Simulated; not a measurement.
# F2S2Ce2, r2SCAN: a self-consistent calculation at fixed positions

Program: an electronic-structure code (development build), plane waves with its own PAW datasets. The cell is strained, with displaced atoms. It was generated, and needn't be a real material.

## Input

Lengths are in Å, energies in eV and positions fractional. Keys for the starting density, mixing and convergence are left out.

```yaml
crystal:
  lattice:
    - [4.047629, -0.001503, 0.030478]
    - [-0.001503, 4.006475, -0.004249]
    - [0.053045, -0.007395, 7.012771]
  atoms:
    - { symbol: F, position: [0.735487, 0.247004, 0.005828] }
    - { symbol: F, position: [0.246608, 0.783353, 0.004367] }
    - { symbol: S, position: [0.264037, 0.234114, 0.675427] }
    - { symbol: S, position: [0.77271, 0.715195, 0.360386] }
    - { symbol: Ce, position: [0.263323, 0.268488, 0.224603] }
    - { symbol: Ce, position: [0.727096, 0.762768, 0.779378] }
kpoints:
  mp_grid: { grid: [5, 5, 3], shift: [0.0, 0.5, 0.0] }
magnetization:
  spin_polarized: true
scf:
  occupations: { method: fermi_dirac }
hamiltonian:
  pseudopotentials: { kind: paw }
  xc: r2scan
basis:
  ecutwfc: 500
```

## Result

- Free energy: -16624.6035 eV per cell, -2770.7672 eV per atom (its zero depends on the PAW datasets)
- Energy extrapolated to zero smearing: -16624.5911 eV per cell
- Valence electrons: 50
- k-points at the start of the run: 38
- Spin: collinear
- Total spin moment of the cell: about 2.0 μB

Electrons near each atom are the smooth valence density's integral over a sphere (radii in Å: F 0.96, S 1.32, Ce 1.40). The spheres may overlap, only waves up to 11 Å⁻¹ are summed, and the values aren't ionic charges. The spin moments are the program's own, from other spheres that don't overlap.

| Atom | Electrons | Spin moment, μB |
|---|---|---|
| F 1 | 6.76 | 0.00 |
| F 2 | 6.76 | 0.00 |
| S 3 | 5.43 | -0.02 |
| S 4 | 5.41 | -0.03 |
| Ce 5 | 9.20 | 0.96 |
| Ce 6 | 9.22 | 0.95 |

Long-wave Fourier components of the smooth valence density, as the integral over the cell of the density times exp(-iG·r), in electrons:

| h k l | d, Å | Re | Im |
|---|---|---|---|
| 0 0 1 | 7.012 | 10.9 | 0.20 |
| 1 0 0 | 4.047 | -1.76 | -0.09 |
| 0 1 0 | 4.006 | 0.69 | -0.19 |
| 1 0 1 | 3.528 | -6.37 | -1.52 |
| 0 0 2 | 3.506 | -1.77 | 0.12 |
| 1 0 -1 | 3.483 | 4.66 | 0.47 |
| 0 1 -1 | 3.482 | 7.29 | -2.54 |
| 0 1 1 | 3.475 | -3.98 | 1.38 |
| 1 -1 0 | 2.848 | 2.42 | -1.91 |
| 1 1 0 | 2.846 | -2.61 | -0.07 |
| 1 0 2 | 2.670 | -5.68 | 1.32 |
| 1 -1 1 | 2.650 | -12.0 | -0.16 |
| 1 1 1 | 2.646 | 12.0 | -0.85 |
| 0 1 -2 | 2.641 | 7.44 | 1.26 |

This state isn't known to be the ground state. An open f shell has many self-consistent states, and a run often ends in a higher one.
